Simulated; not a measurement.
# Ca2Ni2Ge2H2, r2SCAN: a self-consistent calculation at fixed positions

Program: an electronic-structure code (development build), plane waves with its own PAW datasets. The cell is strained, with displaced atoms. It was generated, and needn't be a real material.

## Input

Lengths are in Å, energies in eV and positions fractional. Keys for the starting density, mixing and convergence are left out.

```yaml
crystal:
  lattice:
    - [4.043774, -0.00144, 0.129384]
    - [-0.00144, 4.238756, -0.031677]
    - [0.251026, -0.061458, 7.617223]
  atoms:
    - { symbol: Ca, position: [0.207666, 0.244344, 0.147113] }
    - { symbol: Ca, position: [0.731657, 0.719504, 0.843851] }
    - { symbol: Ni, position: [0.744871, 0.284764, 0.509209] }
    - { symbol: Ni, position: [0.246328, 0.759741, 0.495563] }
    - { symbol: Ge, position: [0.258657, 0.255738, 0.655439] }
    - { symbol: Ge, position: [0.766575, 0.747345, 0.347017] }
    - { symbol: H, position: [0.786849, 0.237561, 0.007166] }
    - { symbol: H, position: [0.242148, 0.741526, 0.003608] }
kpoints:
  mp_grid: { grid: [5, 4, 3], shift: [0.0, 0.0, 0.5] }
magnetization:
  spin_polarized: false
scf:
  occupations: { method: fermi_dirac }
  lower_state_search: "off"
hamiltonian:
  pseudopotentials: { kind: paw }
  xc: r2scan
basis:
  ecutwfc: 500
```

## Result

- Free energy: -23975.5678 eV per cell, -2996.9460 eV per atom (its zero depends on the PAW datasets)
- Energy extrapolated to zero smearing: -23975.5269 eV per cell
- Valence electrons: 86
- k-points at the start of the run: 31
- Spin: not polarised

Electrons near each atom are the smooth valence density's integral over a sphere (radii in Å: Ca 1.40, Ni 1.38, Ge 1.40, H 0.66). The spheres may overlap, only waves up to 11 Å⁻¹ are summed, and the values aren't ionic charges.

| Atom | Electrons |
|---|---|
| Ca 1 | 8.41 |
| Ca 2 | 8.39 |
| Ni 3 | 17.79 |
| Ni 4 | 17.74 |
| Ge 5 | 13.18 |
| Ge 6 | 13.15 |
| H 7 | 0.67 |
| H 8 | 0.66 |

Long-wave Fourier components of the smooth valence density, as its integral over the cell times exp(-iG·r), in electrons:

| h k l | d, Å | Re | Im |
|---|---|---|---|
| 0 0 1 | 7.605 | -36.9 | 0.85 |
| 0 1 0 | 4.238 | -4.11 | 0.21 |
| 1 0 0 | 4.037 | 1.71 | 0.12 |
| 0 0 2 | 3.802 | 19.4 | -1.16 |
| 0 1 -1 | 3.727 | -6.39 | 0.78 |
| 0 1 1 | 3.678 | 10.6 | -2.48 |
| 1 0 1 | 3.666 | 6.75 | -3.74 |
| 1 0 -1 | 3.474 | -5.32 | 3.04 |
| 1 1 0 | 2.923 | -1.15 | -4.64 |
| 1 -1 0 | 2.923 | 1.75 | -4.76 |
| 1 0 2 | 2.862 | -25.3 | -0.90 |
| 0 1 -2 | 2.852 | 28.3 | 0.67 |
| 0 1 2 | 2.809 | -31.0 | -0.47 |
| 1 -1 1 | 2.783 | 20.5 | 5.96 |

This state isn't known to be the ground state.
